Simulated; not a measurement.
# Bi12Co4, LDA: a self-consistent calculation at fixed positions

Program: an electronic-structure code (development build), plane waves with its own PAW datasets. The cell is a known structure type with other elements put in, then strained and with its atoms displaced. It was generated, and needn't be a real material.

## Input

Lengths are in Å, energies in eV and positions fractional. Keys for the starting density, mixing and convergence are left out.

```yaml
crystal:
  lattice:
    - [-4.60617, 4.79897, 4.689831]
    - [4.581368, -4.717891, 4.583949]
    - [4.495407, 4.607127, -4.608751]
  atoms:
    - { symbol: Bi, position: [0.506828, 0.181424, 0.349455] }
    - { symbol: Bi, position: [0.820786, 0.155579, 0.674594] }
    - { symbol: Bi, position: [0.527599, 0.86119, 0.694227] }
    - { symbol: Bi, position: [0.17988, 0.849363, 0.316861] }
    - { symbol: Bi, position: [0.324747, 0.482065, 0.141872] }
    - { symbol: Bi, position: [0.660593, 0.821636, 0.160957] }
    - { symbol: Bi, position: [0.685971, 0.519572, 0.857645] }
    - { symbol: Bi, position: [0.339158, 0.189051, 0.845679] }
    - { symbol: Bi, position: [0.163683, 0.339707, 0.504703] }
    - { symbol: Bi, position: [0.160802, 0.664255, 0.825459] }
    - { symbol: Bi, position: [0.85883, 0.670461, 0.508336] }
    - { symbol: Bi, position: [0.864721, 0.346907, 0.190709] }
    - { symbol: Co, position: [0.517909, 0.518488, 0.50137] }
    - { symbol: Co, position: [0.999761, 0.994828, 0.49578] }
    - { symbol: Co, position: [0.508411, 0.008388, 0.00518] }
    - { symbol: Co, position: [0.003803, 0.499953, 0.989188] }
kpoints:
  mp_grid: { grid: [3, 3, 3], shift: [0.0, 0.5, 0.5] }
magnetization:
  spin_polarized: false
scf:
  occupations: { method: gaussian, width: 0.0638 }
  lower_state_search: "off"
hamiltonian:
  pseudopotentials: { kind: paw }
  xc: lda
basis:
  ecutwfc: 420
```

## Result

- Free energy: -165279.7375 eV per cell, -10329.9836 eV per atom (its zero depends on the PAW datasets)
- Energy extrapolated to zero smearing: -165279.7364 eV per cell
- Valence electrons: 248
- k-points at the start of the run: 14
- Spin: not polarised

Electrons near each atom are the smooth valence density's integral over a sphere (radii in Å: Bi 1.40, Co 1.39). The spheres may overlap, only waves up to 11 Å⁻¹ are summed, and the values aren't ionic charges.

| Atom | Electrons |
|---|---|
| Bi 1 | 13.00 |
| Bi 2 | 13.02 |
| Bi 3 | 13.02 |
| Bi 4 | 12.97 |
| Bi 5 | 13.02 |
| Bi 6 | 12.97 |
| Bi 7 | 12.97 |
| Bi 8 | 12.99 |
| Bi 9 | 12.96 |
| Bi 10 | 13.01 |
| Bi 11 | 13.01 |
| Bi 12 | 12.97 |
| Co 13 | 16.85 |
| Co 14 | 16.93 |
| Co 15 | 16.96 |
| Co 16 | 17.15 |

Long-wave Fourier components of the smooth valence density, as its integral over the cell times exp(-iG·r), in electrons:

| h k l | d, Å | Re | Im |
|---|---|---|---|
| 1 0 0 | 6.660 | -8.89 | 3.10 |
| 1 -1 0 | 6.609 | -12.2 | 0.31 |
| 0 1 -1 | 6.546 | -13.0 | 0.66 |
| 1 0 -1 | 6.502 | -11.8 | -2.61 |
| 0 1 0 | 6.469 | -13.6 | 0.16 |
| 0 0 1 | 6.453 | -8.01 | 1.86 |
| 1 -1 1 | 4.702 | -57.0 | 2.00 |
| 1 1 -1 | 4.636 | -52.3 | 4.71 |
| 1 -1 -1 | 4.537 | -51.1 | 4.51 |
| 2 -1 0 | 3.864 | -13.8 | -1.75 |
| 2 0 -1 | 3.824 | -14.1 | 4.03 |
| 1 -2 1 | 3.812 | -17.0 | 2.92 |
| 1 0 1 | 3.794 | -15.1 | -3.46 |
| 2 -1 -1 | 3.786 | -15.1 | -1.61 |

This state isn't known to be the ground state.
